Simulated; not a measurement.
# TePbTb, PBE: a self-consistent calculation at fixed positions

Program: an electronic-structure code (development build), plane waves with its own PAW datasets. The cell is a known structure type with other elements put in, then strained and with its atoms displaced. It was generated, and needn't be a real material.

## Input

Lengths are in Å, energies in eV and positions fractional. Keys for the starting density, mixing and convergence are left out.

```yaml
crystal:
  lattice:
    - [0.049672, 3.574394, 3.488605]
    - [3.604785, 0.001513, 3.536763]
    - [3.596032, 3.6138, 0.010266]
  atoms:
    - { symbol: Te, position: [0.22994, 0.258649, 0.263152] }
    - { symbol: Pb, position: [0.992461, 0.999258, 0.00827] }
    - { symbol: Tb, position: [0.459877, 0.532437, 0.458384] }
kpoints:
  mp_grid: { grid: [5, 4, 5], shift: [0.0, 0.0, 0.0] }
magnetization:
  spin_polarized: true
scf:
  occupations: { method: tetrahedron }
hamiltonian:
  pseudopotentials: { kind: paw }
  xc: pbe
basis:
  ecutwfc: 420
```

## Result

- Free energy: -28830.8157 eV per cell, -9610.2719 eV per atom (its zero depends on the PAW datasets)
- Valence electrons: 49
- k-points at the start of the run: 51
- Spin: collinear
- Total spin moment of the cell: about 5.3 μB

Electrons near each atom are the smooth valence density's integral over a sphere (radii in Å: Te 1.40, Pb 1.40, Tb 1.40). The spheres may overlap, only waves up to 11 Å⁻¹ are summed, and the values aren't ionic charges. The spin moments are the program's own, from other spheres that don't overlap.

| Atom | Electrons | Spin moment, μB |
|---|---|---|
| Te 1 | 14.29 | -0.05 |
| Pb 2 | 12.10 | -0.09 |
| Tb 3 | 16.82 | 5.63 |

Long-wave Fourier components of the smooth valence density, as its integral over the cell times exp(-iG·r), in electrons:

| h k l | d, Å | Re | Im |
|---|---|---|---|
| 1 1 1 | 4.132 | -3.52 | 7.45 |
| 0 1 0 | 4.131 | -4.67 | -8.84 |
| 0 0 1 | 4.116 | -4.84 | -15.9 |
| 1 0 0 | 4.056 | -2.42 | -14.6 |
| 1 0 1 | 3.593 | 9.35 | 5.94 |
| 0 1 1 | 3.575 | 11.1 | 1.83 |
| 1 1 0 | 3.507 | 10.8 | 0.30 |
| 1 1 2 | 2.549 | 22.6 | 4.39 |
| 1 2 1 | 2.525 | 23.9 | 0.56 |
| 0 1 -1 | 2.523 | 23.0 | -3.93 |
| 1 -1 0 | 2.520 | 22.8 | 6.08 |
| 2 1 1 | 2.496 | 22.1 | 6.44 |
| 1 0 -1 | 2.483 | 23.5 | 2.12 |
| 1 0 2 | 2.171 | -0.92 | 0.34 |

This state isn't known to be the ground state. An open f shell has many self-consistent states, and a run often ends in a higher one.
